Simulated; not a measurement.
# In2ZnTe4, PBE: a self-consistent calculation at fixed positions

Program: an electronic-structure code (development build), plane waves with its own PAW datasets. The cell is strained, with displaced atoms. It was generated, and needn't be a real material.

## Input

Lengths are in Å, energies in eV and positions fractional. Keys for the starting density, mixing and convergence are left out.

```yaml
crystal:
  lattice:
    - [0.115533, 5.982114, 0.201278]
    - [5.959435, 0.115533, 0.080505]
    - [2.957005, 2.847611, -6.12756]
  atoms:
    - { symbol: In, position: [0.501304, 0.520999, 0.012439] }
    - { symbol: In, position: [0.75034, 0.206183, 0.518439] }
    - { symbol: Zn, position: [0.000513, 0.99752, 0.000428] }
    - { symbol: Te, position: [0.369206, 0.367256, 0.751042] }
    - { symbol: Te, position: [0.636061, 0.125697, 0.234714] }
    - { symbol: Te, position: [0.872636, 0.866144, 0.72975] }
    - { symbol: Te, position: [0.125229, 0.647282, 0.237021] }
kpoints:
  mp_grid: { grid: [3, 4, 3], shift: [0.5, 0.0, 0.5] }
magnetization:
  spin_polarized: false
scf:
  occupations: { method: fermi_dirac }
  lower_state_search: "off"
hamiltonian:
  pseudopotentials: { kind: paw }
  xc: pbe
basis:
  ecutwfc: 420
```

## Result

- Free energy: -42434.3405 eV per cell, -6062.0486 eV per atom (its zero depends on the PAW datasets)
- Energy extrapolated to zero smearing: -42434.3404 eV per cell
- Valence electrons: 102
- k-points at the start of the run: 19
- Spin: not polarised

Electrons near each atom are the smooth valence density's integral over a sphere (radii in Å: In 1.40, Zn 1.40, Te 1.40). The spheres may overlap, only waves up to 11 Å⁻¹ are summed, and the values aren't ionic charges.

| Atom | Electrons |
|---|---|
| In 1 | 11.70 |
| In 2 | 11.82 |
| Zn 3 | 11.38 |
| Te 4 | 14.20 |
| Te 5 | 14.31 |
| Te 6 | 14.43 |
| Te 7 | 14.27 |

Long-wave Fourier components of the smooth valence density, as its integral over the cell times exp(-iG·r), in electrons:

| h k l | d, Å | Re | Im |
|---|---|---|---|
| 0 0 1 | 6.257 | 11.7 | 0.41 |
| 1 0 0 | 5.529 | 0.74 | 11.1 |
| 0 1 0 | 5.429 | 4.13 | -7.37 |
| 0 1 1 | 5.327 | -1.23 | 9.83 |
| 1 0 1 | 5.257 | -1.69 | -11.2 |
| 1 1 1 | 4.297 | 9.80 | -7.27 |
| 1 -1 0 | 4.139 | 9.97 | 2.06 |
| 1 1 0 | 3.654 | 27.0 | 44.9 |
| 1 0 -1 | 3.528 | -0.13 | -9.41 |
| 1 -1 -1 | 3.498 | 22.9 | -42.1 |
| 0 1 -1 | 3.456 | -4.23 | 8.36 |
| 1 1 2 | 3.440 | 31.0 | -43.4 |
| 1 -1 1 | 3.408 | 21.7 | 38.5 |
| 0 1 2 | 3.378 | 2.60 | -8.64 |

This state isn't known to be the ground state.
